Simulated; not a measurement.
# Al3O3Gd3, r2SCAN +U: a self-consistent calculation at fixed positions

Program: an electronic-structure code (development build), plane waves with its own PAW datasets. The cell is a known structure type with other elements put in, at an estimated volume. It was generated, and needn't be a real material.

## Input

Lengths are in Å, energies in eV and positions fractional. Keys for the starting density, mixing and convergence are left out.

```yaml
crystal:
  lattice:
    - [3.50797272, 6.07598706, 0.0]
    - [-3.50797272, 6.07598706, 0.0]
    - [0.0, 0.0, 3.82857429]
  atoms:
    - { symbol: Al, position: [0.754, 0.246, 0.5], spin: 0.0 }
    - { symbol: Al, position: [0.246, 0.0, 0.5], spin: 0.0 }
    - { symbol: Al, position: [0.0, 0.754, 0.5], spin: 0.0 }
    - { symbol: O, position: [0.0, 0.0, 0.0], spin: 0.0 }
    - { symbol: O, position: [0.3333, 0.3334, 0.5], spin: 0.0 }
    - { symbol: O, position: [0.6667, 0.6666, 0.5], spin: 0.0 }
    - { symbol: Gd, position: [0.4125, 0.5875, 0.0], spin: 7.0 }
    - { symbol: Gd, position: [0.5875, 0.0, 0.0], spin: 7.0 }
    - { symbol: Gd, position: [0.0, 0.4125, 0.0], spin: 7.0 }
kpoints:
  mp_grid: { grid: [3, 3, 5], shift: [0.0, 0.0, 0.0] }
magnetization:
  spin_polarized: true
scf:
  occupations: { method: fermi_dirac }
hamiltonian:
  pseudopotentials: { kind: paw }
  xc: r2scan
  hubbard:
    projectors: atomic
    sites: [{ species: Gd, l: f, u: 5.51, j: 0.7 }]
basis:
  ecutwfc: 500
```

## Result

- Free energy: -31365.1899 eV per cell, -3485.0211 eV per atom (its zero depends on the PAW datasets)
- Energy extrapolated to zero smearing: -31365.1136 eV per cell
- Valence electrons: 81
- k-points at the start of the run: 12
- Spin: collinear
- Total spin moment of the cell: about 22.8 μB

Electrons near each atom are the smooth valence density's integral over a sphere (radii in Å: Al 1.40, O 0.95, Gd 1.40). The spheres may overlap, only waves up to 11 Å⁻¹ are summed, and the values aren't ionic charges. The spin moments are the program's own, from other spheres that don't overlap.

| Atom | Electrons | Spin moment, μB |
|---|---|---|
| Al 1 | 1.93 | 0.00 |
| Al 2 | 1.93 | 0.00 |
| Al 3 | 1.93 | 0.00 |
| O 4 | 5.48 | 0.17 |
| O 5 | 5.49 | -0.08 |
| O 6 | 5.49 | -0.08 |
| Gd 7 | 15.64 | 7.19 |
| Gd 8 | 15.64 | 7.20 |
| Gd 9 | 15.64 | 7.19 |

Long-wave Fourier components of the smooth valence density, as its integral over the cell times exp(-iG·r), in electrons:

| h k l | d, Å | Re | Im |
|---|---|---|---|
| 1 1 0 | 6.076 | -8.57 | 0.00 |
| 1 0 0 | 6.076 | -8.57 | 0.00 |
| 0 1 0 | 6.076 | -8.57 | 0.00 |
| 0 0 1 | 3.829 | 28.8 | 0.00 |
| 2 1 0 | 3.508 | -1.06 | -20.9 |
| 1 2 0 | 3.508 | -1.06 | 20.9 |
| 1 -1 0 | 3.508 | -1.06 | 20.9 |
| 1 0 1 | 3.239 | 1.03 | 0.00 |
| 1 0 -1 | 3.239 | 1.03 | 0.00 |
| 1 1 1 | 3.239 | 1.03 | 0.00 |
| 1 1 -1 | 3.239 | 1.03 | 0.00 |
| 0 1 1 | 3.239 | 1.03 | 0.00 |
| 0 1 -1 | 3.239 | 1.03 | 0.00 |
| 2 2 0 | 3.038 | 19.3 | 0.00 |

This state isn't known to be the ground state.
